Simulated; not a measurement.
# B8Os3Tm3, r2SCAN: a self-consistent calculation at fixed positions

Program: an electronic-structure code (development build), plane waves with its own PAW datasets. The cell is a crystal's, with a point defect. It was generated, and needn't be a real material.

## Input

Lengths are in Å, energies in eV and positions fractional. Keys for the starting density, mixing and convergence are left out.

```yaml
crystal:
  lattice:
    - [5.717738, 0.068284, 0.134657]
    - [0.068284, 5.461891, -0.010884]
    - [0.134657, -0.010884, 5.444824]
  atoms:
    - { symbol: B, position: [0.480965, 0.504403, 0.517621] }
    - { symbol: B, position: [0.202371, 0.249645, 0.202934] }
    - { symbol: B, position: [0.787642, 0.199228, 0.189225] }
    - { symbol: B, position: [0.78893, 0.784364, 0.22356] }
    - { symbol: B, position: [0.205722, 0.812983, 0.236821] }
    - { symbol: B, position: [0.245865, 0.798785, 0.795707] }
    - { symbol: B, position: [0.75216, 0.809771, 0.808798] }
    - { symbol: B, position: [0.785493, 0.228729, 0.750223] }
    - { symbol: Os, position: [0.517737, 0.982731, 0.977249] }
    - { symbol: Os, position: [0.003876, 0.492771, 0.985787] }
    - { symbol: Os, position: [0.000354, 0.01297, 0.51806] }
    - { symbol: Tm, position: [0.981448, 0.502927, 0.486687] }
    - { symbol: Tm, position: [0.504392, 0.008529, 0.483399] }
    - { symbol: Tm, position: [0.49794, 0.507941, 0.98329] }
kpoints:
  mp_grid: { grid: [3, 4, 4], shift: [0.0, 0.5, 0.5] }
magnetization:
  spin_polarized: false
scf:
  occupations: { method: fermi_dirac, width: 0.0614 }
  lower_state_search: standard
hamiltonian:
  pseudopotentials: { kind: paw }
  xc: r2scan
basis:
  ecutwfc: 500
```

## Result

- Free energy: -74204.4958 eV per cell, -5300.3211 eV per atom (its zero depends on the PAW datasets)
- Energy extrapolated to zero smearing: -74204.3545 eV per cell
- Valence electrons: 141
- k-points at the start of the run: 24
- Spin: not polarised

Electrons near each atom are the smooth valence density's integral over a sphere (radii in Å: B 1.15, Os 1.40, Tm 1.40). The spheres may overlap, only waves up to 11 Å⁻¹ are summed, and the values aren't ionic charges.

| Atom | Electrons |
|---|---|
| B 1 | 2.32 |
| B 2 | 2.77 |
| B 3 | 2.66 |
| B 4 | 2.75 |
| B 5 | 2.70 |
| B 6 | 2.78 |
| B 7 | 3.28 |
| B 8 | 2.96 |
| Os 9 | 15.63 |
| Os 10 | 15.16 |
| Os 11 | 15.27 |
| Tm 12 | 21.45 |
| Tm 13 | 21.38 |
| Tm 14 | 21.41 |

Long-wave Fourier components of the smooth valence density, as its integral over the cell times exp(-iG·r), in electrons:

| h k l | d, Å | Re | Im |
|---|---|---|---|
| 1 0 0 | 5.711 | -6.11 | 5.95 |
| 0 1 0 | 5.461 | -5.23 | 2.10 |
| 0 0 1 | 5.440 | -5.51 | 0.94 |
| 1 0 1 | 4.038 | -28.9 | -3.66 |
| 1 1 0 | 3.996 | -25.5 | -1.82 |
| 1 -1 0 | 3.899 | -28.4 | 3.76 |
| 0 1 -1 | 3.863 | -24.9 | 4.18 |
| 1 0 -1 | 3.847 | -24.9 | 1.23 |
| 0 1 1 | 3.845 | -28.1 | 2.71 |
| 1 1 1 | 3.268 | 18.7 | 5.61 |
| 1 -1 1 | 3.225 | 17.6 | 7.82 |
| 1 1 -1 | 3.175 | 17.9 | -5.06 |
| 1 -1 -1 | 3.116 | 20.1 | 3.86 |
| 2 0 0 | 2.856 | 64.5 | 1.22 |

This state isn't known to be the ground state.
